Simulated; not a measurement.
# O2Be2Br6, r2SCAN: a self-consistent calculation at fixed positions

Program: an electronic-structure code (development build), plane waves with its own PAW datasets. The cell is a known structure type with other elements put in, then strained and with its atoms displaced. It was generated, and needn't be a real material.

## Input

Lengths are in Å, energies in eV and positions fractional. Keys for the starting density, mixing and convergence are left out.

```yaml
crystal:
  lattice:
    - [0.060231, 3.737718, 0.003297]
    - [8.105964, -1.737295, -0.025113]
    - [3.629463, 0.051025, -8.234478]
  atoms:
    - { symbol: O, position: [0.734856, 0.461669, 0.575757] }
    - { symbol: O, position: [0.259446, 0.539307, 0.416276] }
    - { symbol: Be, position: [0.19568, 0.388489, 0.690051] }
    - { symbol: Be, position: [0.81389, 0.616277, 0.318996] }
    - { symbol: Br, position: [0.324415, 0.655906, 0.751404] }
    - { symbol: Br, position: [0.666949, 0.337986, 0.245156] }
    - { symbol: Br, position: [0.585698, 0.239408, 0.931208] }
    - { symbol: Br, position: [0.386142, 0.764402, 0.063953] }
    - { symbol: Br, position: [0.046794, 0.085129, 0.658121] }
    - { symbol: Br, position: [0.949451, 0.900435, 0.346921] }
kpoints:
  mp_grid: { grid: [5, 3, 3], shift: [0.0, 0.5, 0.0] }
magnetization:
  spin_polarized: false
scf:
  occupations: { method: fermi_dirac }
  lower_state_search: "off"
hamiltonian:
  pseudopotentials: { kind: paw }
  xc: r2scan
basis:
  ecutwfc: 500
```

## Result

- Free energy: -18074.2503 eV per cell, -1807.4250 eV per atom (its zero depends on the PAW datasets)
- Energy extrapolated to zero smearing: -18073.9744 eV per cell
- Valence electrons: 58
- k-points at the start of the run: 23
- Spin: not polarised

Electrons near each atom are the smooth valence density's integral over a sphere (radii in Å: O 0.95, Be 1.31, Br 1.40). The spheres may overlap, only waves up to 11 Å⁻¹ are summed, and the values aren't ionic charges.

| Atom | Electrons |
|---|---|
| O 1 | 5.35 |
| O 2 | 5.35 |
| Be 3 | 1.29 |
| Be 4 | 1.39 |
| Br 5 | 5.84 |
| Br 6 | 5.80 |
| Br 7 | 5.85 |
| Br 8 | 5.83 |
| Br 9 | 5.83 |
| Br 10 | 5.86 |

Long-wave Fourier components of the smooth valence density, as its integral over the cell times exp(-iG·r), in electrons:

| h k l | d, Å | Re | Im |
|---|---|---|---|
| 0 0 1 | 8.224 | -6.78 | 0.06 |
| 0 1 0 | 7.433 | -8.83 | 0.40 |
| 0 1 1 | 7.142 | 8.98 | -0.16 |
| 0 1 -1 | 4.654 | 3.18 | -0.60 |
| 0 1 2 | 4.442 | -3.14 | -0.14 |
| 0 0 2 | 4.112 | -1.55 | 0.45 |
| 0 2 1 | 4.061 | -6.32 | 0.70 |
| 0 2 0 | 3.716 | 1.13 | 0.27 |
| 1 0 0 | 3.650 | -2.67 | -0.58 |
| 1 -1 0 | 3.598 | -2.35 | -0.80 |
| 0 2 2 | 3.571 | 0.93 | 0.01 |
| 1 0 1 | 3.464 | -5.91 | -0.72 |
| 1 -1 -1 | 3.425 | -4.76 | -0.48 |
| 1 0 -1 | 3.221 | -9.42 | -0.48 |

This state isn't known to be the ground state.
